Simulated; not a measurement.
# RbF6Bi, LDA: a self-consistent calculation at fixed positions

Program: an electronic-structure code (development build), plane waves with its own PAW datasets. The cell is a known structure type with other elements put in, at an estimated volume. It was generated, and needn't be a real material.

## Input

Lengths are in Å, energies in eV and positions fractional. Keys for the starting density, mixing and convergence are left out.

```yaml
crystal:
  lattice:
    - [3.897695, 2.250332, 2.711184]
    - [-3.897695, 2.250332, 2.711184]
    - [0.0, -4.500673, 2.711184]
  atoms:
    - { symbol: Rb, position: [0.5, 0.5, 0.5] }
    - { symbol: F, position: [0.716, 0.789, 0.103] }
    - { symbol: F, position: [0.103, 0.716, 0.789] }
    - { symbol: F, position: [0.789, 0.103, 0.716] }
    - { symbol: F, position: [0.284, 0.211, 0.897] }
    - { symbol: F, position: [0.897, 0.284, 0.211] }
    - { symbol: F, position: [0.211, 0.897, 0.284] }
    - { symbol: Bi, position: [0.0, 0.0, 0.0] }
kpoints:
  mp_grid: { grid: [4, 4, 4], shift: [0.5, 0.5, 0.5] }
magnetization:
  spin_polarized: false
scf:
  occupations: { method: fermi_dirac }
  lower_state_search: "off"
hamiltonian:
  pseudopotentials: { kind: paw }
  xc: lda
basis:
  ecutwfc: 420
```

## Result

- Free energy: -20019.1181 eV per cell, -2502.3898 eV per atom (its zero depends on the PAW datasets)
- Energy extrapolated to zero smearing: -20019.1181 eV per cell
- Valence electrons: 66
- k-points at the start of the run: 12
- Spin: not polarised

Electrons near each atom are the smooth valence density's integral over a sphere (radii in Å: Rb 1.40, F 0.96, Bi 1.40). The spheres may overlap, only waves up to 11 Å⁻¹ are summed, and the values aren't ionic charges.

| Atom | Electrons |
|---|---|
| Rb 1 | 7.42 |
| F 2 | 6.71 |
| F 3 | 6.71 |
| F 4 | 6.71 |
| F 5 | 6.71 |
| F 6 | 6.71 |
| F 7 | 6.71 |
| Bi 8 | 13.98 |

Long-wave Fourier components of the smooth valence density, as its integral over the cell times exp(-iG·r), in electrons:

| h k l | d, Å | Re | Im |
|---|---|---|---|
| 0 0 1 | 5.195 | 15.5 | 0.00 |
| 0 1 0 | 5.195 | 15.5 | 0.00 |
| 1 0 0 | 5.195 | 15.5 | 0.00 |
| 0 1 -1 | 3.898 | 11.9 | 0.00 |
| 1 0 -1 | 3.898 | 11.9 | 0.00 |
| 1 -1 0 | 3.898 | 11.9 | 0.00 |
| 1 1 0 | 3.483 | 16.1 | 0.00 |
| 0 1 1 | 3.483 | 16.1 | 0.00 |
| 1 0 1 | 3.483 | 16.1 | 0.00 |
| 1 1 -1 | 3.118 | 10.4 | 0.00 |
| 1 -1 1 | 3.118 | 10.4 | 0.00 |
| 1 -1 -1 | 3.118 | 10.4 | 0.00 |
| 1 1 1 | 2.711 | -20.6 | 0.00 |
| 0 0 2 | 2.597 | -5.17 | 0.00 |

This state isn't known to be the ground state.
